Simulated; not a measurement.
# F11Fe2Sn2, r2SCAN: a self-consistent calculation at fixed positions

Program: an electronic-structure code (development build), plane waves with its own PAW datasets. The cell is a crystal's, with a point defect. It was generated, and needn't be a real material.

## Input

Lengths are in Å, energies in eV and positions fractional. Keys for the starting density, mixing and convergence are left out.

```yaml
crystal:
  lattice:
    - [2.615052, 4.57313, -0.016413]
    - [-2.651602, 1.528621, 4.69642]
    - [5.257271, -3.081296, 4.678407]
  atoms:
    - { symbol: F, position: [0.199316, 0.027951, 0.215792] }
    - { symbol: F, position: [0.709605, 0.520319, 0.709415] }
    - { symbol: F, position: [0.614281, 0.828453, 0.406633] }
    - { symbol: F, position: [0.186137, 0.637015, 0.605566] }
    - { symbol: F, position: [0.675255, 0.12706, 0.107357] }
    - { symbol: F, position: [0.322294, 0.491789, 0.279626] }
    - { symbol: F, position: [0.792578, 0.96509, 0.781821] }
    - { symbol: F, position: [0.393704, 0.162873, 0.590796] }
    - { symbol: F, position: [0.900101, 0.670606, 0.096344] }
    - { symbol: F, position: [0.307461, 0.873963, 0.896104] }
    - { symbol: F, position: [0.799154, 0.377182, 0.382727] }
    - { symbol: Fe, position: [0.006209, 0.010058, 0.498415], spin: 4.0 }
    - { symbol: Fe, position: [0.489897, 0.50206, 0.002162], spin: 4.0 }
    - { symbol: Sn, position: [0.037609, 0.000377, 0.000968] }
    - { symbol: Sn, position: [0.519878, 0.483046, 0.503704] }
kpoints:
  mp_grid: { grid: [4, 3, 3], shift: [0.5, 0.5, 0.5] }
magnetization:
  spin_polarized: true
scf:
  occupations: { method: cold, width: 0.0287 }
hamiltonian:
  pseudopotentials: { kind: paw }
  xc: r2scan
total_charge: -2
basis:
  ecutwfc: 500
```

## Result

- Free energy: -29944.4921 eV per cell, -1996.2995 eV per atom (its zero depends on the PAW datasets)
- Energy extrapolated to zero smearing: -29944.4919 eV per cell
- Valence electrons: 139
- k-points at the start of the run: 18
- Spin: collinear
- Total spin moment of the cell: about 7.0 μB

Electrons near each atom are the smooth valence density's integral over a sphere (radii in Å: F 0.96, Fe 1.40, Sn 1.40). The spheres may overlap, only waves up to 11 Å⁻¹ are summed, and the values aren't ionic charges. The spin moments are the program's own, from other spheres that don't overlap.

| Atom | Electrons | Spin moment, μB |
|---|---|---|
| F 1 | 6.81 | 0.02 |
| F 2 | 6.79 | 0.01 |
| F 3 | 6.73 | 0.01 |
| F 4 | 6.71 | 0.01 |
| F 5 | 6.71 | 0.03 |
| F 6 | 6.75 | 0.01 |
| F 7 | 6.72 | 0.02 |
| F 8 | 6.75 | 0.01 |
| F 9 | 6.74 | 0.01 |
| F 10 | 6.84 | 0.02 |
| F 11 | 6.80 | 0.01 |
| Fe 12 | 14.78 | 3.10 |
| Fe 13 | 14.74 | 3.17 |
| Sn 14 | 13.00 | 0.01 |
| Sn 15 | 12.98 | 0.00 |

Long-wave Fourier components of the smooth valence density, as its integral over the cell times exp(-iG·r), in electrons:

| h k l | d, Å | Re | Im |
|---|---|---|---|
| 0 0 1 | 7.659 | -5.39 | -4.67 |
| 0 1 0 | 5.589 | 3.68 | 5.05 |
| 1 0 0 | 5.268 | -6.20 | 1.94 |
| 0 1 1 | 4.690 | -0.50 | 7.98 |
| 1 0 -1 | 4.361 | 2.39 | -0.27 |
| 0 1 -1 | 4.358 | 10.7 | 3.45 |
| 1 0 1 | 4.319 | -1.86 | -3.38 |
| 1 1 0 | 3.834 | 41.0 | -0.60 |
| 1 -1 0 | 3.833 | 35.0 | -11.0 |
| 0 0 2 | 3.830 | 34.2 | -7.04 |
| 1 -1 -1 | 3.514 | -4.09 | -2.24 |
| 1 1 1 | 3.492 | 2.27 | 3.24 |
| 1 1 -1 | 3.368 | 4.97 | 1.15 |
| 1 -1 1 | 3.348 | 1.34 | -4.69 |

This state isn't known to be the ground state.
